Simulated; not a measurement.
# Gd2Tl6, r2SCAN: a self-consistent calculation at fixed positions

Program: an electronic-structure code (development build), plane waves with its own PAW datasets. The cell is a slab in vacuum. It was generated, and needn't be a real material.

## Input

Lengths are in Å, energies in eV and positions fractional. Keys for the starting density, mixing and convergence are left out.

```yaml
crystal:
  lattice:
    - [4.701576, 0.0, 0.0]
    - [-0.006126, 6.58256, 0.0]
    - [0.0, 0.0, 18.292987]
  atoms:
    - { symbol: Gd, position: [0.981213, 0.343766, 0.140775] }
    - { symbol: Gd, position: [0.985401, 0.851581, 0.326283] }
    - { symbol: Tl, position: [0.969199, 0.885624, 0.13951] }
    - { symbol: Tl, position: [0.99991, 0.386701, 0.308175] }
    - { symbol: Tl, position: [0.519804, 0.121052, 0.05208] }
    - { symbol: Tl, position: [0.51543, 0.620575, 0.223274] }
    - { symbol: Tl, position: [0.501332, 0.636378, 0.050892] }
    - { symbol: Tl, position: [0.492676, 0.137929, 0.219562] }
kpoints:
  mp_grid: { grid: [4, 3, 1], shift: [0.5, 0.0, 0.0] }
magnetization:
  spin_polarized: false
scf:
  occupations: { method: fermi_dirac, width: 0.0721 }
  lower_state_search: standard
hamiltonian:
  pseudopotentials: { kind: paw }
  xc: r2scan
basis:
  ecutwfc: 500
```

## Result

- Free energy: -87427.3550 eV per cell, -10928.4194 eV per atom (its zero depends on the PAW datasets)
- Energy extrapolated to zero smearing: -87427.2900 eV per cell
- Valence electrons: 114
- k-points at the start of the run: 6
- Spin: not polarised

Electrons near each atom are the smooth valence density's integral over a sphere (radii in Å: Gd 1.40, Tl 1.40). The spheres may overlap, only waves up to 11 Å⁻¹ are summed, and the values aren't ionic charges.

| Atom | Electrons |
|---|---|
| Gd 1 | 15.93 |
| Gd 2 | 15.80 |
| Tl 3 | 11.38 |
| Tl 4 | 11.36 |
| Tl 5 | 11.32 |
| Tl 6 | 11.39 |
| Tl 7 | 11.26 |
| Tl 8 | 11.42 |

Long-wave Fourier components of the smooth valence density, as its integral over the cell times exp(-iG·r), in electrons:

| h k l | d, Å | Re | Im |
|---|---|---|---|
| 0 0 1 | 18.293 | 35.4 | -84.2 |
| 0 0 2 | 9.146 | -27.5 | -29.5 |
| 0 1 0 | 6.583 | 0.26 | -0.72 |
| 0 1 1 | 6.194 | -1.23 | -5.44 |
| 0 1 -1 | 6.194 | 0.38 | -6.68 |
| 0 0 3 | 6.098 | 2.99 | -4.52 |
| 0 1 2 | 5.343 | -8.07 | 2.01 |
| 0 1 -2 | 5.343 | 12.8 | -0.83 |
| 1 0 0 | 4.702 | 8.02 | 6.60 |
| 0 0 4 | 4.573 | -5.40 | -19.7 |
| 1 0 1 | 4.554 | -11.9 | -11.0 |
| 1 0 -1 | 4.554 | -21.3 | 16.8 |
| 0 1 3 | 4.473 | 2.04 | 7.63 |
| 0 1 -3 | 4.473 | 2.54 | 14.7 |

This state isn't known to be the ground state.
